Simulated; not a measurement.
# ThC, PBE: a self-consistent calculation at fixed positions

Program: an electronic-structure code (development build), plane waves with its own PAW datasets. The cell matches entry 2106136 of the Crystallography Open Database, at 1.016 times its volume per atom.

## Input

Lengths are in Å, energies in eV and positions fractional. Keys for the starting density, mixing and convergence are left out.

```yaml
crystal:
  lattice:
    - [0.0, 2.9184, 2.9184]
    - [2.9184, 0.0, 2.9184]
    - [2.9184, 2.9184, 0.0]
  atoms:
    - { symbol: Th, position: [0.0, 0.0, 0.0], spin: 0.5 }
    - { symbol: C, position: [0.5, 0.5, 0.5], spin: 0.5 }
kpoints:
  mp_grid: { grid: [5, 5, 5], shift: [0.0, 0.0, 0.0] }
magnetization:
  spin_polarized: true
scf:
  occupations: { method: fermi_dirac, width: 0.033 }
hamiltonian:
  pseudopotentials: { kind: paw }
  xc: pbe
basis:
  ecutwfc: 420
total_charge: 1.0
```

## Result

- Free energy: -13494.1730 eV per cell, -6747.0865 eV per atom (its zero depends on the PAW datasets)
- Energy extrapolated to zero smearing: -13494.1663 eV per cell
- Valence electrons: 15
- k-points at the start of the run: 10
- Spin: collinear
- Total spin moment of the cell: about 0.4 μB

Electrons near each atom are the smooth valence density's integral over a sphere (radii in Å: Th 1.40, C 1.06). The spheres may overlap, only waves up to 11 Å⁻¹ are summed, and the values aren't ionic charges. The spin moments are the program's own, from other spheres that don't overlap.

| Atom | Electrons | Spin moment, μB |
|---|---|---|
| Th 1 | 8.10 | 0.04 |
| C 2 | 3.23 | 0.25 |

Long-wave Fourier components of the smooth valence density, as its integral over the cell times exp(-iG·r), in electrons:

| h k l | d, Å | Re | Im |
|---|---|---|---|
| 0 0 1 | 3.370 | 1.97 | 0.00 |
| 0 1 0 | 3.370 | 1.97 | 0.00 |
| 1 0 0 | 3.370 | 1.97 | 0.00 |
| 1 1 1 | 3.370 | 1.97 | 0.00 |
| 0 1 1 | 2.918 | 5.83 | 0.00 |
| 1 0 1 | 2.918 | 5.83 | 0.00 |
| 1 1 0 | 2.918 | 5.83 | 0.00 |
| 0 1 -1 | 2.064 | 2.35 | 0.00 |
| 1 0 -1 | 2.064 | 2.35 | 0.00 |
| 1 1 2 | 2.064 | 2.35 | 0.00 |
| 1 2 1 | 2.064 | 2.35 | 0.00 |
| 1 -1 0 | 2.064 | 2.35 | 0.00 |
| 2 1 1 | 2.064 | 2.35 | 0.00 |
| 0 1 2 | 1.760 | -0.23 | 0.00 |

This state isn't known to be the ground state.
